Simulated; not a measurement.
# Ir4Sb4S4, r2SCAN: a self-consistent calculation at fixed positions

Program: an electronic-structure code (development build), plane waves with its own PAW datasets. The cell is strained, with displaced atoms. It was generated, and needn't be a real material.

## Input

Lengths are in Å, energies in eV and positions fractional. Keys for the starting density, mixing and convergence are left out.

```yaml
crystal:
  lattice:
    - [6.03456, -0.143415, 0.02665]
    - [-0.143415, 6.012427, -0.038546]
    - [0.02665, -0.038546, 6.105174]
  atoms:
    - { symbol: Ir, position: [0.001403, 0.264773, 0.002543] }
    - { symbol: Ir, position: [0.016087, 0.741974, 0.505734] }
    - { symbol: Ir, position: [0.4911, 0.272155, 0.500931] }
    - { symbol: Ir, position: [0.492842, 0.740603, 0.00402] }
    - { symbol: Sb, position: [0.371133, 0.624623, 0.383403] }
    - { symbol: Sb, position: [0.613654, 0.362389, 0.874099] }
    - { symbol: Sb, position: [0.126895, 0.62658, 0.872545] }
    - { symbol: Sb, position: [0.874262, 0.363912, 0.378521] }
    - { symbol: S, position: [0.611955, 0.877451, 0.622475] }
    - { symbol: S, position: [0.378681, 0.126093, 0.129323] }
    - { symbol: S, position: [0.87618, 0.87357, 0.129891] }
    - { symbol: S, position: [0.122478, 0.133551, 0.614946] }
kpoints:
  mp_grid: { grid: [3, 3, 3], shift: [0.5, 0.0, 0.0] }
magnetization:
  spin_polarized: false
scf:
  occupations: { method: fermi_dirac }
  lower_state_search: "off"
hamiltonian:
  pseudopotentials: { kind: paw }
  xc: r2scan
basis:
  ecutwfc: 500
```

## Result

- Free energy: -77419.4722 eV per cell, -6451.6227 eV per atom (its zero depends on the PAW datasets)
- Energy extrapolated to zero smearing: -77419.4718 eV per cell
- Valence electrons: 152
- k-points at the start of the run: 14
- Spin: not polarised

Electrons near each atom are the smooth valence density's integral over a sphere (radii in Å: Ir 1.40, Sb 1.40, S 1.32). The spheres may overlap, only waves up to 11 Å⁻¹ are summed, and the values aren't ionic charges.

| Atom | Electrons |
|---|---|
| Ir 1 | 16.26 |
| Ir 2 | 16.32 |
| Ir 3 | 16.44 |
| Ir 4 | 16.28 |
| Sb 5 | 13.59 |
| Sb 6 | 13.41 |
| Sb 7 | 13.55 |
| Sb 8 | 13.46 |
| S 9 | 5.35 |
| S 10 | 5.40 |
| S 11 | 5.36 |
| S 12 | 5.45 |

Long-wave Fourier components of the smooth valence density, as the integral over the cell of the density times exp(-iG·r), in electrons:

| h k l | d, Å | Re | Im |
|---|---|---|---|
| 0 0 1 | 6.105 | -1.29 | 0.41 |
| 1 0 0 | 6.029 | -0.83 | -4.24 |
| 0 1 0 | 6.007 | -26.3 | -1.22 |
| 1 -1 0 | 4.360 | -15.8 | 1.34 |
| 0 1 -1 | 4.309 | 1.39 | 0.68 |
| 1 0 1 | 4.308 | 0.38 | 1.06 |
| 1 0 -1 | 4.272 | -1.09 | 1.82 |
| 0 1 1 | 4.255 | 0.43 | -0.74 |
| 1 1 0 | 4.158 | 17.0 | 1.93 |
| 1 -1 1 | 3.574 | 9.47 | 25.5 |
| 1 -1 -1 | 3.523 | -11.3 | 26.5 |
| 1 1 -1 | 3.441 | 8.89 | -25.4 |
| 1 1 1 | 3.432 | -13.1 | -25.3 |
| 0 0 2 | 3.052 | 41.8 | 23.3 |

This state isn't known to be the ground state.
